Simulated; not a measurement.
# Cu4K4O8, PBE +U: a self-consistent calculation at fixed positions

Program: an electronic-structure code (development build), plane waves with its own PAW datasets. The cell matches entry 1530993 of the Crystallography Open Database, at 1.047 times its volume per atom.

## Input

Lengths are in Å, energies in eV and positions fractional. Keys for the starting density, mixing and convergence are left out.

```yaml
crystal:
  lattice:
    - [4.44272642, 0.0, 0.0]
    - [0.0, 11.88010431, 0.0]
    - [0.0, 0.0, -5.50085691]
  atoms:
    - { symbol: Cu, position: [0.0, 0.0059, 0.75] }
    - { symbol: Cu, position: [0.5, 0.5059, 0.75] }
    - { symbol: Cu, position: [0.0, 0.9941, 0.25] }
    - { symbol: Cu, position: [0.5, 0.4941, 0.25] }
    - { symbol: K, position: [0.0, 0.3005, 0.75] }
    - { symbol: K, position: [0.5, 0.8005, 0.75] }
    - { symbol: K, position: [0.0, 0.6995, 0.25] }
    - { symbol: K, position: [0.5, 0.1995, 0.25] }
    - { symbol: O, position: [0.0, 0.1049, 0.0] }
    - { symbol: O, position: [0.5, 0.6049, 0.0] }
    - { symbol: O, position: [0.0, 0.8951, 0.5] }
    - { symbol: O, position: [0.5, 0.3951, 0.5] }
    - { symbol: O, position: [0.0, 0.8951, 0.0] }
    - { symbol: O, position: [0.5, 0.3951, 0.0] }
    - { symbol: O, position: [0.0, 0.1049, 0.5] }
    - { symbol: O, position: [0.5, 0.6049, 0.5] }
kpoints:
  mp_grid: { grid: [4, 2, 3], shift: [0.0, 0.0, 0.0] }
magnetization:
  spin_polarized: true
scf:
  occupations: { method: fermi_dirac }
hamiltonian:
  pseudopotentials: { kind: paw }
  xc: pbe
  hubbard:
    projectors: all-electron-ortho-atomic
    sites: [{ species: Cu, l: d, u_eff: 3.07 }]
total_charge: 1
basis:
  ecutwfc: 420
```

## Result

- Free energy: -37188.2689 eV per cell, -2324.2668 eV per atom (its zero depends on the PAW datasets)
- Energy extrapolated to zero smearing: -37188.1516 eV per cell
- Valence electrons: 159
- k-points at the start of the run: 12
- Spin: collinear, with every site's spin moment under 0.01 μB

Electrons near each atom are the smooth valence density's integral over a sphere (radii in Å: Cu 1.40, K 1.40, O 0.95). The spheres may overlap, only waves up to 11 Å⁻¹ are summed, and the values aren't ionic charges.

| Atom | Electrons |
|---|---|
| Cu 1 | 19.66 |
| Cu 2 | 19.66 |
| Cu 3 | 19.66 |
| Cu 4 | 19.66 |
| K 5 | 7.83 |
| K 6 | 7.83 |
| K 7 | 7.83 |
| K 8 | 7.83 |
| O 9 | 5.57 |
| O 10 | 5.57 |
| O 11 | 5.57 |
| O 12 | 5.57 |
| O 13 | 5.57 |
| O 14 | 5.57 |
| O 15 | 5.57 |
| O 16 | 5.57 |

Long-wave Fourier components of the smooth valence density, as its integral over the cell times exp(-iG·r), in electrons:

| h k l | d, Å | Re | Im |
|---|---|---|---|
| 0 2 0 | 5.940 | 56.7 | 0.00 |
| 1 1 0 | 4.161 | 89.5 | 0.00 |
| 1 -1 0 | 4.161 | 89.5 | 0.00 |
| 0 2 1 | 4.036 | -10.2 | 0.00 |
| 0 2 -1 | 4.036 | 10.2 | 0.00 |
| 1 1 1 | 3.319 | 23.2 | 0.00 |
| 1 1 -1 | 3.319 | -23.2 | 0.00 |
| 1 -1 1 | 3.319 | -23.2 | 0.00 |
| 1 -1 -1 | 3.319 | 23.2 | 0.00 |
| 0 4 0 | 2.970 | 31.2 | 0.00 |
| 1 3 0 | 2.956 | 59.0 | 0.00 |
| 1 -3 0 | 2.956 | 59.0 | 0.00 |
| 0 0 2 | 2.750 | -40.1 | 0.00 |
| 0 4 1 | 2.613 | 24.9 | 0.00 |

This state isn't known to be the ground state.
